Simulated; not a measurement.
# C2O2N4H8, a composed functional: a self-consistent calculation at fixed positions

Program: an electronic-structure code (development build), plane waves with its own PAW datasets. The cell matches entry 2003112 of the Crystallography Open Database, at 1.010 times its volume per atom.

## Input

Lengths are in Å, energies in eV and positions fractional. Keys for the starting density, mixing and convergence are left out.

```yaml
crystal:
  lattice:
    - [5.60739689, 0.0, 0.0]
    - [0.0, 5.60739689, 0.0]
    - [0.0, 0.0, 4.71015319]
  atoms:
    - { symbol: C, position: [0.0, 0.5, 0.3283] }
    - { symbol: C, position: [0.5, 0.0, 0.6717] }
    - { symbol: O, position: [0.0, 0.5, 0.5963] }
    - { symbol: O, position: [0.5, 0.0, 0.4037] }
    - { symbol: "N", position: [0.1447, 0.6447, 0.1784] }
    - { symbol: "N", position: [0.6447, 0.8553, 0.8216] }
    - { symbol: "N", position: [0.8553, 0.3553, 0.1784] }
    - { symbol: "N", position: [0.3553, 0.1447, 0.8216] }
    - { symbol: H, position: [0.2552, 0.7552, 0.2845] }
    - { symbol: H, position: [0.7552, 0.7448, 0.7155] }
    - { symbol: H, position: [0.7448, 0.2448, 0.2845] }
    - { symbol: H, position: [0.2448, 0.2552, 0.7155] }
    - { symbol: H, position: [0.1428, 0.6428, 0.9661] }
    - { symbol: H, position: [0.6428, 0.8572, 0.0339] }
    - { symbol: H, position: [0.8572, 0.3572, 0.9661] }
    - { symbol: H, position: [0.3572, 0.1428, 0.0339] }
kpoints:
  mp_grid: { grid: [3, 3, 4], shift: [0.0, 0.0, 0.0] }
magnetization:
  spin_polarized: false
scf:
  occupations: { method: fermi_dirac }
  lower_state_search: "off"
hamiltonian:
  pseudopotentials: { kind: paw }
  xc: { exchange: r2scan, correlation: pbesol }
basis:
  ecutwfc: 500
```

## Result

- Free energy: -3321.1508 eV per cell, -207.5719 eV per atom (its zero depends on the PAW datasets)
- Energy extrapolated to zero smearing: -3321.1508 eV per cell
- Valence electrons: 48
- k-points at the start of the run: 9
- Spin: not polarised

Electrons near each atom are the smooth valence density's integral over a sphere (radii in Å: C 1.06, O 0.95, N 1.02, H 0.66). The spheres may overlap, only waves up to 11 Å⁻¹ are summed, and the values aren't ionic charges.

| Atom | Electrons |
|---|---|
| C 1 | 5.57 |
| C 2 | 5.57 |
| O 3 | 6.01 |
| O 4 | 6.01 |
| N 5 | 5.69 |
| N 6 | 5.69 |
| N 7 | 5.69 |
| N 8 | 5.69 |
| H 9 | 0.96 |
| H 10 | 0.96 |
| H 11 | 0.96 |
| H 12 | 0.96 |
| H 13 | 0.98 |
| H 14 | 0.98 |
| H 15 | 0.98 |
| H 16 | 0.98 |

Long-wave Fourier components of the smooth valence density, as its integral over the cell times exp(-iG·r), in electrons:

| h k l | d, Å | Re | Im |
|---|---|---|---|
| 0 0 1 | 4.710 | -1.81 | 0.00 |
| 1 1 0 | 3.965 | -22.7 | 0.00 |
| 1 -1 0 | 3.965 | -22.7 | 0.00 |
| 0 1 1 | 3.607 | 0.00 | 6.91 |
| 0 1 -1 | 3.607 | 0.00 | -6.91 |
| 1 0 1 | 3.607 | 0.00 | -6.91 |
| 1 0 -1 | 3.607 | 0.00 | 6.91 |
| 1 1 1 | 3.033 | 6.37 | -9.78 |
| 1 1 -1 | 3.033 | 6.37 | 9.78 |
| 1 -1 1 | 3.033 | 6.37 | 9.78 |
| 1 -1 -1 | 3.033 | 6.37 | -9.78 |
| 0 2 0 | 2.804 | 6.73 | 0.00 |
| 2 0 0 | 2.804 | 6.73 | 0.00 |
| 1 2 0 | 2.508 | -10.5 | 0.00 |

This state isn't known to be the ground state.
